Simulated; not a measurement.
# Ag2, r2SCAN: a self-consistent calculation at fixed positions

Program: an electronic-structure code (development build), plane waves with its own PAW datasets. The system is an isolated atom, molecule or cluster in a periodic box.

## Input

Lengths are in Å, energies in eV and positions fractional. Keys for the starting density, mixing and convergence are left out.

```yaml
crystal:
  lattice:
    - [12.102572, 0.0, 0.0]
    - [0.0, 14.901755, 0.0]
    - [0.0, 0.0, 10.854246]
  atoms:
    - { symbol: Ag, position: [0.330285, 0.661847, 0.591487] }
    - { symbol: Ag, position: [0.316128, 0.46364, 0.441083] }
kpoints:
  mp_grid: { grid: [1, 1, 1], shift: [0.0, 0.0, 0.0] }
magnetization:
  spin_polarized: false
scf:
  occupations: { method: fermi_dirac }
  lower_state_search: "off"
hamiltonian:
  pseudopotentials: { kind: paw }
  xc: r2scan
basis:
  ecutwfc: 500
```

## Result

- Free energy: -15202.9720 eV per cell, -7601.4860 eV per atom (its zero depends on the PAW datasets)
- Energy extrapolated to zero smearing: -15202.9706 eV per cell
- Valence electrons: 38
- k-points at the start of the run: 1
- Spin: not polarised

Electrons near each atom are the smooth valence density's integral over a sphere (radii in Å: Ag 1.40). The spheres may overlap, only waves up to 11 Å⁻¹ are summed, and the values aren't ionic charges.

| Atom | Electrons |
|---|---|
| Ag 1 | 17.80 |
| Ag 2 | 17.80 |

Long-wave Fourier components of the smooth valence density, as its integral over the cell times exp(-iG·r), in electrons:

| h k l | d, Å | Re | Im |
|---|---|---|---|
| 0 1 0 | 14.902 | -28.0 | 11.7 |
| 1 0 0 | 12.103 | -16.4 | -33.0 |
| 0 0 1 | 10.854 | -32.5 | 3.34 |
| 1 1 0 | 9.395 | 21.5 | 18.8 |
| 1 -1 0 | 9.395 | 2.00 | 30.3 |
| 0 1 1 | 8.774 | 14.7 | -7.96 |
| 0 1 -1 | 8.774 | 34.1 | -10.2 |
| 1 0 1 | 8.081 | 16.5 | 26.2 |
| 1 0 -1 | 8.081 | 11.4 | 30.4 |
| 0 2 0 | 7.451 | 8.12 | -8.17 |
| 1 1 1 | 7.103 | -12.1 | -8.55 |
| 1 1 -1 | 7.103 | -23.5 | -25.1 |
| 1 -1 1 | 7.103 | -5.82 | -34.3 |
| 1 -1 -1 | 7.103 | 0.64 | -17.6 |

This state isn't known to be the ground state.
